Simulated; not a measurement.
# Ba3P3Na3, r2SCAN: a self-consistent calculation at fixed positions

Program: an electronic-structure code (development build), plane waves with its own PAW datasets. The cell is strained, with displaced atoms. It was generated, and needn't be a real material.

## Input

Lengths are in Å, energies in eV and positions fractional. Keys for the starting density, mixing and convergence are left out.

```yaml
crystal:
  lattice:
    - [3.871592, 7.197597, -0.103501]
    - [-3.971452, 7.255251, -0.098676]
    - [-0.002841, -0.068742, 4.819298]
  atoms:
    - { symbol: Ba, position: [0.587739, 0.393292, 0.530413] }
    - { symbol: Ba, position: [0.401149, 0.015207, 0.479261] }
    - { symbol: Ba, position: [0.991989, 0.580743, 0.466953] }
    - { symbol: P, position: [0.342095, 0.339421, 0.98525] }
    - { symbol: P, position: [0.644665, 0.684947, 0.048349] }
    - { symbol: Na, position: [0.242234, 0.764486, 0.966636] }
    - { symbol: Na, position: [0.72, 0.040987, 0.992645] }
    - { symbol: Na, position: [0.957422, 0.233649, 0.980316] }
    - { symbol: P, position: [0.985315, 0.036612, 0.529889] }
kpoints:
  mp_grid: { grid: [3, 3, 4], shift: [0.5, 0.0, 0.0] }
magnetization:
  spin_polarized: false
scf:
  occupations: { method: methfessel_paxton, width: 0.1764 }
  lower_state_search: "off"
hamiltonian:
  pseudopotentials: { kind: paw }
  xc: r2scan
basis:
  ecutwfc: 500
```

## Result

- Free energy: -24644.6177 eV per cell, -2738.2909 eV per atom (its zero depends on the PAW datasets)
- Energy extrapolated to zero smearing: -24644.6177 eV per cell
- Valence electrons: 72
- k-points at the start of the run: 19
- Spin: not polarised

Electrons near each atom are the smooth valence density's integral over a sphere (radii in Å: Ba 1.40, P 1.39, Na 1.40). The spheres may overlap, only waves up to 11 Å⁻¹ are summed, and the values aren't ionic charges.

| Atom | Electrons |
|---|---|
| Ba 1 | 7.40 |
| Ba 2 | 7.36 |
| Ba 3 | 7.33 |
| P 4 | 4.37 |
| P 5 | 4.33 |
| Na 6 | 8.27 |
| Na 7 | 8.32 |
| Na 8 | 8.34 |
| P 9 | 4.38 |

Long-wave Fourier components of the smooth valence density, as the integral over the cell of the density times exp(-iG·r), in electrons:

| h k l | d, Å | Re | Im |
|---|---|---|---|
| 1 1 0 | 7.224 | 6.20 | 0.15 |
| 0 1 0 | 6.934 | 4.57 | -4.60 |
| 1 0 0 | 6.851 | 0.81 | 2.18 |
| 0 0 1 | 4.818 | 8.26 | 1.95 |
| 1 2 0 | 4.130 | 0.59 | -1.36 |
| 2 1 0 | 4.078 | -0.92 | -5.17 |
| 1 1 -1 | 4.061 | 8.94 | -4.74 |
| 0 1 -1 | 3.979 | 4.30 | -0.81 |
| 1 0 -1 | 3.969 | 1.98 | 0.95 |
| 1 1 1 | 3.957 | 8.14 | 5.86 |
| 0 1 1 | 3.934 | 7.82 | 0.83 |
| 1 -1 0 | 3.921 | -9.21 | 3.64 |
| 1 0 1 | 3.914 | 4.10 | 2.02 |
| 2 2 0 | 3.612 | 3.75 | -3.49 |

This state isn't known to be the ground state.
